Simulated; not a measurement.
# Tm2S4Na2, PBE +U: a self-consistent calculation at fixed positions

Program: an electronic-structure code (development build), plane waves with its own PAW datasets. The cell is a known structure type with other elements put in, at an estimated volume. It was generated, and needn't be a real material.

## Input

Lengths are in Å, energies in eV and positions fractional. Keys for the starting density, mixing and convergence are left out.

```yaml
crystal:
  lattice:
    - [3.97566187, 0.0, 0.0]
    - [-3.97566087, 6.8860558, 0.0]
    - [0.0, -2.29534825, 6.58093171]
  atoms:
    - { symbol: Tm, position: [0.0, 0.0, 0.0], spin: 2.0 }
    - { symbol: Tm, position: [0.0, 0.5, 0.0], spin: -2.0 }
    - { symbol: S, position: [0.259, 0.259, 0.777] }
    - { symbol: S, position: [0.259, 0.759, 0.777] }
    - { symbol: S, position: [0.741, 0.241, 0.223] }
    - { symbol: S, position: [0.741, 0.741, 0.223] }
    - { symbol: Na, position: [0.5, 0.0, 0.5] }
    - { symbol: Na, position: [0.5, 0.5, 0.5] }
kpoints:
  mp_grid: { grid: [5, 3, 3], shift: [0.5, 0.0, 0.5] }
magnetization:
  spin_polarized: true
scf:
  occupations: { method: cold, width: 0.154 }
hamiltonian:
  pseudopotentials: { kind: paw }
  xc: pbe
  hubbard:
    projectors: all-electron-ortho-atomic
    sites: [{ species: Tm, l: f, u: 4.35, j: 0.66 }]
basis:
  ecutwfc: 420
```

## Result

- Free energy: -32417.2601 eV per cell, -4052.1575 eV per atom (its zero depends on the PAW datasets)
- Energy extrapolated to zero smearing: -32417.2601 eV per cell
- Valence electrons: 88
- k-points at the start of the run: 23
- Spin: collinear
- Total spin moment of the cell: about 0.0 μB

Electrons near each atom are the smooth valence density's integral over a sphere (radii in Å: Tm 1.40, S 1.32, Na 1.40). The spheres may overlap, only waves up to 11 Å⁻¹ are summed, and the values aren't ionic charges. The spin moments are the program's own, from other spheres that don't overlap.

| Atom | Electrons | Spin moment, μB |
|---|---|---|
| Tm 1 | 20.69 | 1.90 |
| Tm 2 | 20.69 | -1.90 |
| S 3 | 5.41 | -0.01 |
| S 4 | 5.41 | 0.01 |
| S 5 | 5.41 | 0.01 |
| S 6 | 5.41 | -0.01 |
| Na 7 | 8.20 | 0.00 |
| Na 8 | 8.20 | 0.00 |

Long-wave Fourier components of the smooth valence density, as its integral over the cell times exp(-iG·r), in electrons:

| h k l | d, Å | Re | Im |
|---|---|---|---|
| 0 0 1 | 6.581 | 28.4 | 0.00 |
| 0 2 -1 | 3.392 | 18.5 | 0.00 |
| 1 0 0 | 3.392 | 18.5 | 0.00 |
| 1 -2 0 | 3.392 | 18.5 | 0.00 |
| 0 0 2 | 3.291 | 34.9 | 0.00 |
| 0 2 0 | 3.251 | 34.1 | 0.00 |
| 1 0 -1 | 3.251 | 34.1 | 0.00 |
| 1 -2 1 | 3.251 | 34.1 | 0.00 |
| 0 2 -2 | 2.824 | 52.4 | 0.00 |
| 1 -2 -1 | 2.824 | 52.4 | 0.00 |
| 1 0 1 | 2.824 | 52.4 | 0.00 |
| 0 2 1 | 2.595 | 13.7 | 0.00 |
| 1 0 -2 | 2.595 | 13.7 | 0.00 |
| 1 -2 2 | 2.595 | 13.7 | 0.00 |

This state isn't known to be the ground state. An open f shell has many self-consistent states, and a run often ends in a higher one.
